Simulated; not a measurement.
# LuFe2O4, a composed functional: a self-consistent calculation at fixed positions

Program: an electronic-structure code (development build), plane waves with its own PAW datasets. The cell is strained, with displaced atoms. It was generated, and needn't be a real material.

## Input

Lengths are in Å, energies in eV and positions fractional. Keys for the starting density, mixing and convergence are left out.

```yaml
crystal:
  lattice:
    - [3.379536, 0.014591, -0.005345]
    - [-1.677132, 2.906417, -0.000978]
    - [-0.021515, -1.952796, 8.277026]
  atoms:
    - { symbol: Lu, position: [0.959429, 0.980802, 0.998925] }
    - { symbol: Fe, position: [0.219368, 0.408767, 0.644894] }
    - { symbol: Fe, position: [0.798028, 0.604427, 0.365051] }
    - { symbol: O, position: [0.138563, 0.26436, 0.372035] }
    - { symbol: O, position: [0.864884, 0.748567, 0.602993] }
    - { symbol: O, position: [0.287697, 0.592332, 0.881132] }
    - { symbol: O, position: [0.728695, 0.415593, 0.113919] }
kpoints:
  mp_grid: { grid: [6, 6, 2], shift: [0.5, 0.0, 0.0] }
magnetization:
  spin_polarized: false
scf:
  occupations: { method: fermi_dirac, width: 0.0229 }
  lower_state_search: "off"
hamiltonian:
  pseudopotentials: { kind: paw }
  xc: { exchange: { slater: 0.42, rpbe: 0.58 }, correlation: lda }
basis:
  ecutwfc: 420
```

## Result

- Free energy: -25908.2566 eV per cell, -3701.1795 eV per atom (its zero depends on the PAW datasets)
- Energy extrapolated to zero smearing: -25908.2486 eV per cell
- Valence electrons: 81
- k-points at the start of the run: 36
- Spin: not polarised

Electrons near each atom are the smooth valence density's integral over a sphere (radii in Å: Lu 1.40, Fe 1.40, O 0.95). The spheres may overlap, only waves up to 11 Å⁻¹ are summed, and the values aren't ionic charges.

| Atom | Electrons |
|---|---|
| Lu 1 | 23.40 |
| Fe 2 | 16.03 |
| Fe 3 | 16.16 |
| O 4 | 5.66 |
| O 5 | 5.69 |
| O 6 | 5.80 |
| O 7 | 5.80 |

Long-wave Fourier components of the smooth valence density, as its integral over the cell times exp(-iG·r), in electrons:

| h k l | d, Å | Re | Im |
|---|---|---|---|
| 0 0 1 | 8.274 | 4.22 | 0.20 |
| 0 0 2 | 4.137 | 17.5 | 0.78 |
| 1 0 0 | 2.913 | 26.0 | 3.97 |
| 0 1 -1 | 2.895 | 22.0 | 1.29 |
| 1 -1 0 | 2.893 | 27.8 | 2.43 |
| 1 0 -1 | 2.858 | -10.6 | 5.06 |
| 0 1 0 | 2.835 | -9.36 | 2.93 |
| 1 -1 1 | 2.834 | -12.9 | 3.27 |
| 0 0 3 | 2.758 | 34.9 | -0.54 |
| 1 0 1 | 2.649 | 24.1 | 2.37 |
| 0 1 -2 | 2.640 | 26.7 | 3.40 |
| 1 -1 -1 | 2.638 | 20.9 | 2.44 |
| 1 0 -2 | 2.531 | 20.4 | 5.40 |
| 1 -1 2 | 2.510 | 20.2 | 0.06 |

This state isn't known to be the ground state.
